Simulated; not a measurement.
# MnCl, ωPBEh: a self-consistent calculation at fixed positions

Program: an electronic-structure code (development build), plane waves with its own PAW datasets. The cell is a known structure type with other elements put in, at an estimated volume. It was generated, and needn't be a real material.

## Input

Lengths are in Å, energies in eV and positions fractional. Keys for the starting density, mixing and convergence are left out.

```yaml
crystal:
  lattice:
    - [4.00524574, 0.0, 0.0]
    - [0.0, 4.00524574, 0.0]
    - [0.0, 0.0, 4.00524574]
  atoms:
    - { symbol: Mn, position: [0.0, 0.0, 0.0], spin: 4.5 }
    - { symbol: Cl, position: [0.5, 0.5, 0.5] }
kpoints:
  mp_grid: { grid: [3, 3, 3], shift: [0, 0, 0] }
magnetization:
  spin_polarized: true
scf:
  occupations: { method: fermi_dirac }
hamiltonian:
  pseudopotentials: { kind: paw }
  xc: wpbeh
basis:
  ecutwfc: 420
```

## Result

The hybrid ran on the mesh above. Its free energy and density were then corrected to a 5×5×5 mesh, by adding the change that a PBE run showed between the two meshes.

- Free energy: -4979.7019 eV per cell, -2489.8510 eV per atom (its zero depends on the PAW datasets)
- Valence electrons: 22
- k-points at the start of the run: 4
- Spin: collinear
- Total spin moment of the cell: about 5.9 μB

Electrons near each atom are the smooth valence density's integral over a sphere (radii in Å: Mn 1.40, Cl 1.28). The spheres may overlap, only waves up to 11 Å⁻¹ are summed, and the values aren't ionic charges. The spin moments are the program's own, from other spheres that don't overlap.

| Atom | Electrons | Spin moment, μB |
|---|---|---|
| Mn 1 | 13.38 | 5.42 |
| Cl 2 | 6.12 | 0.19 |

Long-wave Fourier components of the smooth valence density, as its integral over the cell times exp(-iG·r), in electrons:

| h k l | d, Å | Re | Im |
|---|---|---|---|
| 0 0 1 | 4.005 | 6.81 | 0.00 |
| 0 1 0 | 4.005 | 6.81 | 0.00 |
| 1 0 0 | 4.005 | 6.81 | 0.00 |
| 0 1 1 | 2.832 | 13.1 | 0.00 |
| 0 1 -1 | 2.832 | 13.1 | 0.00 |
| 1 0 1 | 2.832 | 13.1 | 0.00 |
| 1 0 -1 | 2.832 | 13.1 | 0.00 |
| 1 1 0 | 2.832 | 13.1 | 0.00 |
| 1 -1 0 | 2.832 | 13.1 | 0.00 |
| 1 1 1 | 2.312 | 6.60 | 0.00 |
| 1 1 -1 | 2.312 | 6.60 | 0.00 |
| 1 -1 1 | 2.312 | 6.60 | 0.00 |
| 1 -1 -1 | 2.312 | 6.60 | 0.00 |
| 0 0 2 | 2.003 | 8.98 | 0.00 |

This state isn't known to be the ground state.
